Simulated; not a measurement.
# P2Mg2Sr, PBE: a self-consistent calculation at fixed positions

Program: an electronic-structure code (development build), plane waves with its own PAW datasets. The cell is a known structure type with other elements put in, then strained and with its atoms displaced. It was generated, and needn't be a real material.

## Input

Lengths are in Å, energies in eV and positions fractional. Keys for the starting density, mixing and convergence are left out.

```yaml
crystal:
  lattice:
    - [0.01569, 3.896192, 0.094959]
    - [3.876214, 0.01569, 0.061006]
    - [1.848769, 1.80467, -6.159174]
  atoms:
    - { symbol: P, position: [0.358584, 0.348547, 0.285067] }
    - { symbol: P, position: [0.670893, 0.64853, 0.695152] }
    - { symbol: Mg, position: [0.757225, 0.267095, 0.487726] }
    - { symbol: Mg, position: [0.260546, 0.755381, 0.497799] }
    - { symbol: Sr, position: [0.013712, 0.99098, 0.992354] }
kpoints:
  mp_grid: { grid: [5, 5, 3], shift: [0.0, 0.5, 0.0] }
magnetization:
  spin_polarized: false
scf:
  occupations: { method: fermi_dirac }
  lower_state_search: "off"
hamiltonian:
  pseudopotentials: { kind: paw }
  xc: pbe
basis:
  ecutwfc: 420
```

## Result

- Free energy: -8905.7042 eV per cell, -1781.1408 eV per atom (its zero depends on the PAW datasets)
- Energy extrapolated to zero smearing: -8905.7039 eV per cell
- Valence electrons: 40
- k-points at the start of the run: 38
- Spin: not polarised

Electrons near each atom are the smooth valence density's integral over a sphere (radii in Å: P 1.39, Mg 1.40, Sr 1.40). The spheres may overlap, only waves up to 11 Å⁻¹ are summed, and the values aren't ionic charges.

| Atom | Electrons |
|---|---|
| P 1 | 4.86 |
| P 2 | 4.89 |
| Mg 3 | 9.79 |
| Mg 4 | 9.77 |
| Sr 5 | 8.01 |

Long-wave Fourier components of the smooth valence density, as its integral over the cell times exp(-iG·r), in electrons:

| h k l | d, Å | Re | Im |
|---|---|---|---|
| 0 0 1 | 6.229 | -12.3 | -0.58 |
| 1 0 0 | 3.768 | 2.49 | -0.20 |
| 0 1 0 | 3.733 | 1.90 | 0.34 |
| 0 1 1 | 3.668 | 2.39 | 0.35 |
| 1 0 1 | 3.665 | 2.81 | -0.12 |
| 0 0 2 | 3.115 | 15.8 | 1.34 |
| 1 0 -1 | 2.911 | 7.54 | -1.10 |
| 0 1 -1 | 2.878 | 8.65 | -0.24 |
| 0 1 2 | 2.790 | 7.50 | 1.06 |
| 1 0 2 | 2.774 | 6.07 | 0.09 |
| 1 1 1 | 2.756 | -6.44 | 1.12 |
| 1 -1 0 | 2.737 | -6.58 | -1.10 |
| 1 1 0 | 2.574 | 16.0 | -1.72 |
| 1 -1 -1 | 2.517 | 15.9 | -0.96 |

This state isn't known to be the ground state.
